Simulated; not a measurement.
# Bi6Sn2, a composed functional: a self-consistent calculation at fixed positions

Program: an electronic-structure code (development build), plane waves with its own PAW datasets. The cell is a known structure type with other elements put in, then strained and with its atoms displaced. It was generated, and needn't be a real material.

## Input

Lengths are in Å, energies in eV and positions fractional. Keys for the starting density, mixing and convergence are left out.

```yaml
crystal:
  lattice:
    - [6.590214, 0.042778, 0.162868]
    - [0.034264, 5.326961, -0.045404]
    - [0.14148, -0.049242, 5.531711]
  atoms:
    - { symbol: Bi, position: [0.99465, 0.270021, 0.62145] }
    - { symbol: Bi, position: [0.498999, 0.265139, 0.670355] }
    - { symbol: Bi, position: [0.489691, 0.726443, 0.330762] }
    - { symbol: Bi, position: [0.008566, 0.75156, 0.328718] }
    - { symbol: Bi, position: [0.255107, 0.764041, 0.818492] }
    - { symbol: Bi, position: [0.746412, 0.271822, 0.17572] }
    - { symbol: Sn, position: [0.247814, 0.239864, 0.168422] }
    - { symbol: Sn, position: [0.749989, 0.743665, 0.835618] }
kpoints:
  mp_grid: { grid: [3, 4, 3], shift: [0.5, 0.5, 0.0] }
magnetization:
  spin_polarized: false
scf:
  occupations: { method: fermi_dirac }
  lower_state_search: "off"
hamiltonian:
  pseudopotentials: { kind: paw }
  xc: { exchange: { b88: 0.74, slater: 0.26 }, correlation: pbe }
basis:
  ecutwfc: 420
```

## Result

- Free energy: -85909.4990 eV per cell, -10738.6874 eV per atom (its zero depends on the PAW datasets)
- Energy extrapolated to zero smearing: -85909.4346 eV per cell
- Valence electrons: 118
- k-points at the start of the run: 18
- Spin: not polarised

Electrons near each atom are the smooth valence density's integral over a sphere (radii in Å: Bi 1.40, Sn 1.40). The spheres may overlap, only waves up to 11 Å⁻¹ are summed, and the values aren't ionic charges.

| Atom | Electrons |
|---|---|
| Bi 1 | 12.96 |
| Bi 2 | 12.93 |
| Bi 3 | 12.96 |
| Bi 4 | 12.95 |
| Bi 5 | 12.93 |
| Bi 6 | 12.94 |
| Sn 7 | 12.31 |
| Sn 8 | 12.26 |

Long-wave Fourier components of the smooth valence density, as its integral over the cell times exp(-iG·r), in electrons:

| h k l | d, Å | Re | Im |
|---|---|---|---|
| 1 0 0 | 6.583 | -0.54 | -1.17 |
| 0 0 1 | 5.526 | -4.01 | -2.20 |
| 0 1 0 | 5.326 | -4.56 | 0.09 |
| 1 0 1 | 4.342 | -2.79 | -1.33 |
| 1 1 0 | 4.168 | 3.10 | -3.44 |
| 1 0 -1 | 4.131 | -2.36 | 3.15 |
| 1 -1 0 | 4.113 | -0.42 | -3.23 |
| 0 1 -1 | 3.870 | 3.81 | 1.66 |
| 0 1 1 | 3.801 | -0.10 | 2.88 |
| 1 -1 1 | 3.374 | 2.47 | -4.24 |
| 1 1 1 | 3.357 | -3.93 | -1.02 |
| 1 1 -1 | 3.300 | -0.65 | 2.45 |
| 2 0 0 | 3.292 | -0.33 | 0.81 |
| 1 -1 -1 | 3.230 | 1.04 | -2.49 |

This state isn't known to be the ground state.
